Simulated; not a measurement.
# Se8Ga3Lu, r2SCAN: a self-consistent calculation at fixed positions

Program: an electronic-structure code (development build), plane waves with its own PAW datasets. The cell is a crystal's, with a point defect. It was generated, and needn't be a real material.

## Input

Lengths are in Å, energies in eV and positions fractional. Keys for the starting density, mixing and convergence are left out.

```yaml
crystal:
  lattice:
    - [5.972796, 0.026825, 0.008893]
    - [-2.963167, 5.207802, 0.042307]
    - [0.014496, 0.088, 9.750151]
  atoms:
    - { symbol: Se, position: [0.994244, 0.032265, 0.999828] }
    - { symbol: Se, position: [0.005071, 0.995408, 0.504623] }
    - { symbol: Ga, position: [0.333396, 0.675205, 0.068997] }
    - { symbol: Lu, position: [0.656348, 0.327566, 0.564637] }
    - { symbol: Ga, position: [0.314615, 0.706844, 0.436892] }
    - { symbol: Ga, position: [0.683361, 0.364833, 0.934054] }
    - { symbol: Se, position: [0.792511, 0.632716, 0.252317] }
    - { symbol: Se, position: [0.173347, 0.858531, 0.773357] }
    - { symbol: Se, position: [0.366165, 0.190654, 0.258528] }
    - { symbol: Se, position: [0.182344, 0.32, 0.743004] }
    - { symbol: Se, position: [0.872193, 0.227347, 0.260842] }
    - { symbol: Se, position: [0.650518, 0.830979, 0.765295] }
kpoints:
  mp_grid: { grid: [4, 4, 2], shift: [0.0, 0.0, 0.5] }
magnetization:
  spin_polarized: false
scf:
  occupations: { method: fermi_dirac }
  lower_state_search: "off"
hamiltonian:
  pseudopotentials: { kind: paw }
  xc: r2scan
basis:
  ecutwfc: 500
```

## Result

- Free energy: -69935.5242 eV per cell, -5827.9604 eV per atom (its zero depends on the PAW datasets)
- Energy extrapolated to zero smearing: -69935.3914 eV per cell
- Valence electrons: 192
- k-points at the start of the run: 16
- Spin: not polarised

Electrons near each atom are the smooth valence density's integral over a sphere (radii in Å: Se 1.40, Ga 1.40, Lu 1.40). The spheres may overlap, only waves up to 11 Å⁻¹ are summed, and the values aren't ionic charges.

| Atom | Electrons |
|---|---|
| Se 1 | 14.74 |
| Se 2 | 14.80 |
| Ga 3 | 11.47 |
| Lu 4 | 22.46 |
| Ga 5 | 11.53 |
| Ga 6 | 11.46 |
| Se 7 | 14.79 |
| Se 8 | 14.77 |
| Se 9 | 14.79 |
| Se 10 | 14.78 |
| Se 11 | 14.78 |
| Se 12 | 14.75 |

Long-wave Fourier components of the smooth valence density, as its integral over the cell times exp(-iG·r), in electrons:

| h k l | d, Å | Re | Im |
|---|---|---|---|
| 0 0 1 | 9.749 | -9.69 | 4.63 |
| 0 1 0 | 5.220 | 9.37 | -14.8 |
| 1 0 0 | 5.204 | 9.36 | 7.30 |
| 1 -1 0 | 5.165 | 12.2 | -12.7 |
| 0 0 2 | 4.875 | -16.6 | 0.68 |
| 0 1 1 | 4.637 | -4.96 | 18.1 |
| 1 0 1 | 4.613 | 12.3 | -7.55 |
| 1 -1 -1 | 4.576 | 11.6 | 8.03 |
| 1 0 -1 | 4.569 | -1.92 | -3.50 |
| 0 1 -1 | 4.568 | 9.16 | 1.65 |
| 1 -1 1 | 4.552 | 1.22 | 17.0 |
| 0 1 2 | 3.595 | -6.67 | 6.10 |
| 1 0 2 | 3.578 | 5.83 | 10.2 |
| 1 -1 -2 | 3.556 | -5.21 | -3.38 |

This state isn't known to be the ground state.
